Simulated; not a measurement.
# NaScTe2, r2SCAN +U: a self-consistent calculation at fixed positions

Program: an electronic-structure code (development build), plane waves with its own PAW datasets. The cell is strained, with displaced atoms. It was generated, and needn't be a real material.

## Input

Lengths are in Å, energies in eV and positions fractional. Keys for the starting density, mixing and convergence are left out.

```yaml
crystal:
  lattice:
    - [4.354383, 0.019498, 0.018738]
    - [-2.160306, 3.647904, 0.068469]
    - [-2.138224, 1.369388, 7.273794]
  atoms:
    - { symbol: Na, position: [0.007029, 0.027567, 0.980882] }
    - { symbol: Sc, position: [0.496876, 0.505742, 0.487544] }
    - { symbol: Te, position: [0.210141, 0.746238, 0.711116] }
    - { symbol: Te, position: [0.746252, 0.227355, 0.274171] }
kpoints:
  mp_grid: { grid: [5, 5, 3], shift: [0.5, 0.0, 0.5] }
magnetization:
  spin_polarized: false
scf:
  occupations: { method: gaussian, width: 0.1458 }
  lower_state_search: "off"
hamiltonian:
  pseudopotentials: { kind: paw }
  xc: r2scan
  hubbard:
    projectors: all-electron-ortho-atomic
    sites: [{ species: Sc, l: d, u_eff: 5.33 }]
basis:
  ecutwfc: 500
```

## Result

- Free energy: -17621.3213 eV per cell, -4405.3303 eV per atom (its zero depends on the PAW datasets)
- Energy extrapolated to zero smearing: -17621.3213 eV per cell
- Valence electrons: 52
- k-points at the start of the run: 38
- Spin: not polarised

Electrons near each atom are the smooth valence density's integral over a sphere (radii in Å: Na 1.40, Sc 1.40, Te 1.40). The spheres may overlap, only waves up to 11 Å⁻¹ are summed, and the values aren't ionic charges.

| Atom | Electrons |
|---|---|
| Na 1 | 8.22 |
| Sc 2 | 9.24 |
| Te 3 | 14.31 |
| Te 4 | 14.32 |

Eigenvalues of the Hubbard occupation matrices (for one spin):

- Sc 2 3d: 0.04 0.05 0.05 0.23 0.28

Long-wave Fourier components of the smooth valence density, as its integral over the cell times exp(-iG·r), in electrons:

| h k l | d, Å | Re | Im |
|---|---|---|---|
| 0 0 1 | 7.252 | -6.98 | -0.01 |
| 1 0 0 | 3.719 | 2.46 | -0.12 |
| 1 -1 -1 | 3.682 | 0.54 | 0.23 |
| 0 0 2 | 3.626 | -6.25 | 0.94 |
| 0 1 0 | 3.579 | 1.25 | -0.87 |
| 1 0 -1 | 3.518 | -7.50 | -3.53 |
| 0 1 1 | 3.511 | -7.18 | -2.84 |
| 1 -1 0 | 3.510 | -7.26 | 0.15 |
| 1 0 1 | 3.134 | 31.4 | 4.53 |
| 1 -1 -2 | 3.095 | 31.9 | -2.11 |
| 0 1 -1 | 2.975 | 30.5 | -1.94 |
| 0 1 2 | 2.860 | 6.52 | 0.78 |
| 1 -1 1 | 2.810 | 6.94 | 1.47 |
| 1 0 -2 | 2.802 | 5.42 | -0.79 |

This state isn't known to be the ground state.
